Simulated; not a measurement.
# O6B2K2Na4, r2SCAN: a self-consistent calculation at fixed positions

Program: an electronic-structure code (development build), plane waves with its own PAW datasets. The cell is a known structure type with other elements put in, then strained and with its atoms displaced. It was generated, and needn't be a real material.

## Input

Lengths are in Å, energies in eV and positions fractional. Keys for the starting density, mixing and convergence are left out.

```yaml
crystal:
  lattice:
    - [6.114168, 0.112794, 0.100166]
    - [0.104391, 5.495225, 0.135723]
    - [0.089572, 0.131139, 5.145166]
  atoms:
    - { symbol: O, position: [0.252088, 0.949708, 0.657432] }
    - { symbol: O, position: [0.248291, 0.539441, 0.652321] }
    - { symbol: O, position: [0.747762, 0.037106, 0.342145] }
    - { symbol: O, position: [0.749139, 0.45592, 0.349177] }
    - { symbol: B, position: [0.240519, 0.760533, 0.779303] }
    - { symbol: B, position: [0.741868, 0.248053, 0.234144] }
    - { symbol: O, position: [0.239899, 0.736905, 0.015837] }
    - { symbol: O, position: [0.742613, 0.259231, 0.966459] }
    - { symbol: K, position: [0.737318, 0.742665, 0.884361] }
    - { symbol: K, position: [0.249595, 0.249008, 0.115697] }
    - { symbol: Na, position: [0.472751, 0.749225, 0.361561] }
    - { symbol: Na, position: [0.022583, 0.743838, 0.353911] }
    - { symbol: Na, position: [0.983656, 0.2596, 0.655575] }
    - { symbol: Na, position: [0.505683, 0.234229, 0.630057] }
kpoints:
  mp_grid: { grid: [3, 4, 4], shift: [0.0, 0.5, 0.0] }
magnetization:
  spin_polarized: false
scf:
  occupations: { method: fermi_dirac }
  lower_state_search: "off"
hamiltonian:
  pseudopotentials: { kind: paw }
  xc: r2scan
basis:
  ecutwfc: 500
```

## Result

- Free energy: -12775.5799 eV per cell, -912.5414 eV per atom (its zero depends on the PAW datasets)
- Energy extrapolated to zero smearing: -12775.5799 eV per cell
- Valence electrons: 96
- k-points at the start of the run: 24
- Spin: not polarised

Electrons near each atom are the smooth valence density's integral over a sphere (radii in Å: O 0.95, B 1.15, K 1.40, Na 1.40). The spheres may overlap, only waves up to 11 Å⁻¹ are summed, and the values aren't ionic charges.

| Atom | Electrons |
|---|---|
| O 1 | 6.11 |
| O 2 | 5.90 |
| O 3 | 6.01 |
| O 4 | 5.96 |
| B 5 | 7.10 |
| B 6 | 6.29 |
| O 7 | 6.07 |
| O 8 | 5.90 |
| K 9 | 7.86 |
| K 10 | 7.86 |
| Na 11 | 8.56 |
| Na 12 | 8.58 |
| Na 13 | 8.58 |
| Na 14 | 8.59 |

Long-wave Fourier components of the smooth valence density, as its integral over the cell times exp(-iG·r), in electrons:

| h k l | d, Å | Re | Im |
|---|---|---|---|
| 1 0 0 | 6.108 | -0.59 | -1.41 |
| 0 1 0 | 5.487 | -1.10 | 0.30 |
| 0 0 1 | 5.138 | -10.1 | 0.68 |
| 1 1 0 | 4.157 | 9.09 | 0.25 |
| 1 -1 0 | 4.011 | -12.1 | -0.39 |
| 1 0 1 | 3.996 | 9.38 | 0.88 |
| 1 0 -1 | 3.871 | -7.26 | 0.33 |
| 0 1 1 | 3.846 | 8.13 | 0.06 |
| 0 1 -1 | 3.662 | -9.42 | -0.11 |
| 1 1 1 | 3.330 | -0.29 | -1.43 |
| 1 -1 -1 | 3.184 | 4.43 | 0.77 |
| 1 1 -1 | 3.142 | -3.65 | 0.26 |
| 1 -1 1 | 3.139 | 3.16 | -0.29 |
| 2 0 0 | 3.054 | -14.9 | -1.06 |

This state isn't known to be the ground state.
